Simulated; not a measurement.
# N3SbB4, HSE06: a self-consistent calculation at fixed positions

Program: an electronic-structure code (development build), plane waves with its own PAW datasets. The cell is a known structure type with other elements put in, at an estimated volume. It was generated, and needn't be a real material.

## Input

Lengths are in Å, energies in eV and positions fractional. Keys for the starting density, mixing and convergence are left out.

```yaml
crystal:
  lattice:
    - [2.971822, 0.0, 0.0]
    - [0.0, 7.988018, 0.0]
    - [0.0, 0.0, 2.951877]
  atoms:
    - { symbol: "N", position: [0.0, 0.312, 0.0] }
    - { symbol: "N", position: [0.0, 0.688, 0.0] }
    - { symbol: Sb, position: [0.5, 0.5, 0.5] }
    - { symbol: B, position: [0.5, 0.212, 0.5] }
    - { symbol: B, position: [0.5, 0.788, 0.5] }
    - { symbol: B, position: [0.0, 0.106, 0.5] }
    - { symbol: B, position: [0.0, 0.894, 0.5] }
    - { symbol: "N", position: [0.5, 0.0, 0.0] }
kpoints:
  mp_grid: { grid: [4, 2, 4], shift: [0, 0, 0] }
magnetization:
  spin_polarized: false
scf:
  occupations: { method: fermi_dirac, width: 0.1497 }
hamiltonian:
  pseudopotentials: { kind: paw }
  xc: hse06
basis:
  ecutwfc: 420
```

## Result

The hybrid ran on the mesh above. Its free energy and density were then corrected to a 6×3×6 mesh, by adding the change that a PBE run showed between the two meshes.

- Free energy: -8246.1644 eV per cell, -1030.7705 eV per atom (its zero depends on the PAW datasets)
- Valence electrons: 42
- k-points at the start of the run: 18
- Spin: not polarised

Electrons near each atom are the smooth valence density's integral over a sphere (radii in Å: N 1.02, Sb 1.40, B 1.15). The spheres may overlap, only waves up to 11 Å⁻¹ are summed, and the values aren't ionic charges.

| Atom | Electrons |
|---|---|
| N 1 | 4.55 |
| N 2 | 4.55 |
| Sb 3 | 13.24 |
| B 4 | 2.89 |
| B 5 | 2.89 |
| B 6 | 3.11 |
| B 7 | 3.11 |
| N 8 | 4.44 |

Long-wave Fourier components of the smooth valence density, as its integral over the cell times exp(-iG·r), in electrons:

| h k l | d, Å | Re | Im |
|---|---|---|---|
| 0 1 0 | 7.988 | -7.06 | 0.00 |
| 0 2 0 | 3.994 | 6.61 | 0.00 |
| 1 0 0 | 2.972 | -5.33 | 0.00 |
| 0 0 1 | 2.952 | -4.21 | 0.00 |
| 1 1 0 | 2.785 | 4.12 | 0.00 |
| 1 -1 0 | 2.785 | 4.12 | 0.00 |
| 0 1 1 | 2.769 | 6.42 | 0.00 |
| 0 1 -1 | 2.769 | 6.42 | 0.00 |
| 0 3 0 | 2.663 | -1.84 | 0.00 |
| 1 2 0 | 2.384 | -11.6 | 0.00 |
| 1 -2 0 | 2.384 | -11.6 | 0.00 |
| 0 2 1 | 2.374 | -7.17 | 0.00 |
| 0 2 -1 | 2.374 | -7.17 | 0.00 |
| 1 0 1 | 2.094 | 8.28 | 0.00 |

This state isn't known to be the ground state.
